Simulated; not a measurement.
# WN2, r2SCAN: a self-consistent calculation at fixed positions

Program: an electronic-structure code (development build), plane waves with its own PAW datasets. The cell is a known structure type with other elements put in, at an estimated volume. It was generated, and needn't be a real material.

## Input

Lengths are in Å, energies in eV and positions fractional. Keys for the starting density, mixing and convergence are left out.

```yaml
crystal:
  lattice:
    - [2.65065923, 0.0, 0.0]
    - [-1.32532961, 2.29553982, 0.0]
    - [0.0, -1.53035719, 5.17317547]
  atoms:
    - { symbol: W, position: [0.0, 0.0, 0.0] }
    - { symbol: "N", position: [0.2497, 0.4994, 0.7491] }
    - { symbol: "N", position: [0.419, 0.838, 0.257] }
kpoints:
  mp_grid: { grid: [8, 8, 4], shift: [0.0, 0.5, 0.5] }
magnetization:
  spin_polarized: false
scf:
  occupations: { method: fermi_dirac, width: 0.0256 }
  lower_state_search: "off"
hamiltonian:
  pseudopotentials: { kind: paw }
  xc: r2scan
basis:
  ecutwfc: 500
```

## Result

- Free energy: -11163.7599 eV per cell, -3721.2533 eV per atom (its zero depends on the PAW datasets)
- Energy extrapolated to zero smearing: -11163.7543 eV per cell
- Valence electrons: 24
- k-points at the start of the run: 72
- Spin: not polarised

Electrons near each atom are the smooth valence density's integral over a sphere (radii in Å: W 1.40, N 1.02). The spheres may overlap, only waves up to 11 Å⁻¹ are summed, and the values aren't ionic charges.

| Atom | Electrons |
|---|---|
| W 1 | 13.86 |
| N 2 | 4.97 |
| N 3 | 4.93 |

Long-wave Fourier components of the smooth valence density, as the integral over the cell of the density times exp(-iG·r), in electrons:

| h k l | d, Å | Re | Im |
|---|---|---|---|
| 0 0 1 | 5.173 | 10.6 | 0.00 |
| 0 0 2 | 2.587 | 0.31 | 0.23 |
| 1 0 0 | 2.271 | 2.79 | -3.73 |
| 1 -1 0 | 2.271 | 2.79 | 3.73 |
| 0 1 -1 | 2.271 | 2.79 | 3.73 |
| 0 1 0 | 2.201 | 3.56 | 2.07 |
| 1 0 -1 | 2.201 | 3.56 | -2.06 |
| 1 -1 1 | 2.201 | 3.56 | 2.06 |
| 1 0 1 | 1.976 | 4.92 | 1.72 |
| 1 -1 -1 | 1.976 | 4.92 | -1.72 |
| 0 1 -2 | 1.976 | 4.93 | -1.72 |
| 0 1 1 | 1.846 | 4.78 | -2.69 |
| 1 0 -2 | 1.846 | 4.77 | 2.70 |
| 1 -1 2 | 1.846 | 4.77 | -2.70 |

This state isn't known to be the ground state.
